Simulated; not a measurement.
# Sr3MgTa2O9, PBE: a self-consistent calculation at fixed positions

Program: an electronic-structure code (development build), plane waves with its own PAW datasets. The cell is a known structure type with other elements put in, at an estimated volume. It was generated, and needn't be a real material.

## Input

Lengths are in Å, energies in eV and positions fractional. Keys for the starting density, mixing and convergence are left out.

```yaml
crystal:
  lattice:
    - [5.576428, 0.0, 0.0]
    - [-2.788209, 4.829328, 0.0]
    - [0.0, 0.0, 6.851207]
  atoms:
    - { symbol: Sr, position: [0.33333, 0.66667, 0.665] }
    - { symbol: Sr, position: [0.66667, 0.33333, 0.335] }
    - { symbol: Sr, position: [0.0, 0.0, 0.0] }
    - { symbol: Mg, position: [0.0, 0.0, 0.5] }
    - { symbol: Ta, position: [0.33333, 0.66667, 0.1776] }
    - { symbol: Ta, position: [0.66667, 0.33333, 0.8224] }
    - { symbol: O, position: [0.5, 0.0, 0.0] }
    - { symbol: O, position: [0.0, 0.5, 0.0] }
    - { symbol: O, position: [0.5, 0.5, 0.0] }
    - { symbol: O, position: [0.17082, 0.34164, 0.32515] }
    - { symbol: O, position: [0.65836, 0.82918, 0.32515] }
    - { symbol: O, position: [0.17082, 0.82918, 0.32515] }
    - { symbol: O, position: [0.34164, 0.17082, 0.67485] }
    - { symbol: O, position: [0.82918, 0.65836, 0.67485] }
    - { symbol: O, position: [0.82918, 0.17082, 0.67485] }
kpoints:
  mp_grid: { grid: [4, 4, 3], shift: [0.0, 0.0, 0.0] }
magnetization:
  spin_polarized: false
scf:
  occupations: { method: fermi_dirac }
  lower_state_search: "off"
hamiltonian:
  pseudopotentials: { kind: paw }
  xc: pbe
basis:
  ecutwfc: 420
```

## Result

- Free energy: -37550.1343 eV per cell, -2503.3423 eV per atom (its zero depends on the PAW datasets)
- Energy extrapolated to zero smearing: -37550.1343 eV per cell
- Valence electrons: 120
- k-points at the start of the run: 9
- Spin: not polarised

Electrons near each atom are the smooth valence density's integral over a sphere (radii in Å: Sr 1.40, Mg 1.40, Ta 1.40, O 0.95). The spheres may overlap, only waves up to 11 Å⁻¹ are summed, and the values aren't ionic charges.

| Atom | Electrons |
|---|---|
| Sr 1 | 8.04 |
| Sr 2 | 8.04 |
| Sr 3 | 8.06 |
| Mg 4 | 9.95 |
| Ta 5 | 12.51 |
| Ta 6 | 12.51 |
| O 7 | 5.82 |
| O 8 | 5.82 |
| O 9 | 5.82 |
| O 10 | 5.81 |
| O 11 | 5.81 |
| O 12 | 5.81 |
| O 13 | 5.81 |
| O 14 | 5.81 |
| O 15 | 5.81 |

Long-wave Fourier components of the smooth valence density, as its integral over the cell times exp(-iG·r), in electrons:

| h k l | d, Å | Re | Im |
|---|---|---|---|
| 0 0 1 | 6.851 | 1.94 | 0.00 |
| 1 0 0 | 4.829 | -2.01 | 0.00 |
| 1 -1 0 | 4.829 | -2.01 | 0.00 |
| 0 1 0 | 4.829 | -2.01 | 0.00 |
| 1 0 1 | 3.947 | -21.9 | 0.00 |
| 1 0 -1 | 3.947 | 2.88 | 0.00 |
| 1 -1 1 | 3.947 | 2.88 | 0.00 |
| 1 -1 -1 | 3.947 | -21.9 | 0.00 |
| 0 1 1 | 3.947 | 2.88 | 0.00 |
| 0 1 -1 | 3.947 | -21.9 | 0.00 |
| 0 0 2 | 3.426 | -4.00 | 0.00 |
| 0 1 2 | 2.794 | 18.5 | 0.00 |
| 0 1 -2 | 2.794 | 2.38 | 0.00 |
| 1 0 2 | 2.794 | 2.38 | 0.00 |

This state isn't known to be the ground state.
